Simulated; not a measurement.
# LaS, r2SCAN: a self-consistent calculation at fixed positions

Program: an electronic-structure code (development build), plane waves with its own PAW datasets. The cell is a known structure type with other elements put in, then strained and with its atoms displaced. It was generated, and needn't be a real material.

## Input

Lengths are in Å, energies in eV and positions fractional. Keys for the starting density, mixing and convergence are left out.

```yaml
crystal:
  lattice:
    - [0.008171, 2.819884, 2.792262]
    - [2.868343, -0.024381, 2.824814]
    - [2.850353, 2.834446, -0.006391]
  atoms:
    - { symbol: La, position: [0.505039, 0.519091, 0.508954] }
    - { symbol: S, position: [0.994481, 0.005606, 0.008593] }
kpoints:
  mp_grid: { grid: [6, 5, 6], shift: [0.5, 0.5, 0.0] }
magnetization:
  spin_polarized: false
scf:
  occupations: { method: gaussian, width: 0.0179 }
  lower_state_search: "off"
hamiltonian:
  pseudopotentials: { kind: paw }
  xc: r2scan
basis:
  ecutwfc: 500
```

## Result

- Free energy: -7175.1232 eV per cell, -3587.5616 eV per atom (its zero depends on the PAW datasets)
- Energy extrapolated to zero smearing: -7175.1231 eV per cell
- Valence electrons: 17
- k-points at the start of the run: 90
- Spin: not polarised

Electrons near each atom are the smooth valence density's integral over a sphere (radii in Å: La 1.40, S 1.32). The spheres may overlap, only waves up to 11 Å⁻¹ are summed, and the values aren't ionic charges.

| Atom | Electrons |
|---|---|
| La 1 | 8.34 |
| S 2 | 5.59 |

Long-wave Fourier components of the smooth valence density, as its integral over the cell times exp(-iG·r), in electrons:

| h k l | d, Å | Re | Im |
|---|---|---|---|
| 0 1 0 | 3.303 | -1.52 | 0.45 |
| 0 0 1 | 3.275 | -1.52 | 0.09 |
| 1 1 1 | 3.265 | -1.43 | 0.79 |
| 1 0 0 | 3.252 | -1.51 | 0.25 |
| 0 1 1 | 2.855 | 6.07 | -0.86 |
| 1 0 1 | 2.839 | 6.04 | -0.36 |
| 1 1 0 | 2.811 | 5.90 | -0.53 |
| 1 -1 0 | 2.017 | 2.27 | 0.18 |
| 1 2 1 | 2.013 | 2.17 | -0.52 |
| 0 1 -1 | 2.012 | 2.23 | -0.07 |
| 1 1 2 | 2.010 | 2.19 | -0.45 |
| 1 0 -1 | 1.994 | 2.15 | 0.11 |
| 2 1 1 | 1.984 | 2.07 | -0.32 |
| 0 2 1 | 1.727 | -0.38 | 0.16 |

This state isn't known to be the ground state.
